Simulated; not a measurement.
# Se8Na2Au2, PBE: a self-consistent calculation at fixed positions

Program: an electronic-structure code (development build), plane waves with its own PAW datasets. The cell is a known structure type with other elements put in, then strained and with its atoms displaced. It was generated, and needn't be a real material.

## Input

Lengths are in Å, energies in eV and positions fractional. Keys for the starting density, mixing and convergence are left out.

```yaml
crystal:
  lattice:
    - [-0.173795, 6.675843, -0.109079]
    - [6.956759, -0.173795, -0.038082]
    - [3.426897, 3.352464, -6.285126]
  atoms:
    - { symbol: Se, position: [0.84419, 0.325761, 0.733961] }
    - { symbol: Se, position: [0.291844, 0.47623, 0.722839] }
    - { symbol: Se, position: [0.457946, 0.920241, 0.749112] }
    - { symbol: Se, position: [0.963088, 0.789924, 0.783823] }
    - { symbol: Se, position: [0.659279, 0.520596, 0.285275] }
    - { symbol: Se, position: [0.211637, 0.706867, 0.260285] }
    - { symbol: Se, position: [0.050792, 0.148623, 0.289274] }
    - { symbol: Se, position: [0.554933, 0.037075, 0.251327] }
    - { symbol: Na, position: [0.28031, 0.289358, 0.470318] }
    - { symbol: Na, position: [0.750636, 0.73071, 0.51397] }
    - { symbol: Au, position: [0.496858, 0.99853, 0.046401] }
    - { symbol: Au, position: [0.028805, 0.492415, 0.962258] }
kpoints:
  mp_grid: { grid: [3, 3, 3], shift: [0.0, 0.0, 0.0] }
magnetization:
  spin_polarized: false
scf:
  occupations: { method: fermi_dirac }
  lower_state_search: "off"
hamiltonian:
  pseudopotentials: { kind: paw }
  xc: pbe
basis:
  ecutwfc: 420
```

## Result

- Free energy: -73015.0890 eV per cell, -6084.5908 eV per atom (its zero depends on the PAW datasets)
- Energy extrapolated to zero smearing: -73014.8821 eV per cell
- Valence electrons: 184
- k-points at the start of the run: 14
- Spin: not polarised

Electrons near each atom are the smooth valence density's integral over a sphere (radii in Å: Se 1.40, Na 1.40, Au 1.40). The spheres may overlap, only waves up to 11 Å⁻¹ are summed, and the values aren't ionic charges.

| Atom | Electrons |
|---|---|
| Se 1 | 14.84 |
| Se 2 | 15.62 |
| Se 3 | 14.72 |
| Se 4 | 15.17 |
| Se 5 | 14.83 |
| Se 6 | 15.25 |
| Se 7 | 14.75 |
| Se 8 | 15.89 |
| Na 9 | 8.53 |
| Na 10 | 8.39 |
| Au 11 | 18.79 |
| Au 12 | 18.52 |

Long-wave Fourier components of the smooth valence density, as its integral over the cell times exp(-iG·r), in electrons:

| h k l | d, Å | Re | Im |
|---|---|---|---|
| 0 0 1 | 6.209 | 7.39 | -1.52 |
| 0 1 1 | 6.097 | 1.12 | -12.1 |
| 0 1 0 | 6.032 | -3.16 | 6.23 |
| 1 0 1 | 5.956 | 1.67 | 15.0 |
| 1 0 0 | 5.794 | -1.55 | -6.93 |
| 1 -1 0 | 4.939 | -37.3 | 7.39 |
| 1 1 1 | 4.692 | -34.0 | -3.81 |
| 1 -1 1 | 3.895 | -48.5 | -7.45 |
| 1 -1 -1 | 3.836 | -36.2 | 6.03 |
| 1 1 2 | 3.802 | -39.8 | 11.5 |
| 1 1 0 | 3.688 | -32.3 | -1.22 |
| 0 1 2 | 3.576 | -4.69 | -15.4 |
| 1 0 2 | 3.570 | 1.46 | 21.8 |
| 0 1 -1 | 3.537 | 12.0 | 18.4 |

This state isn't known to be the ground state.
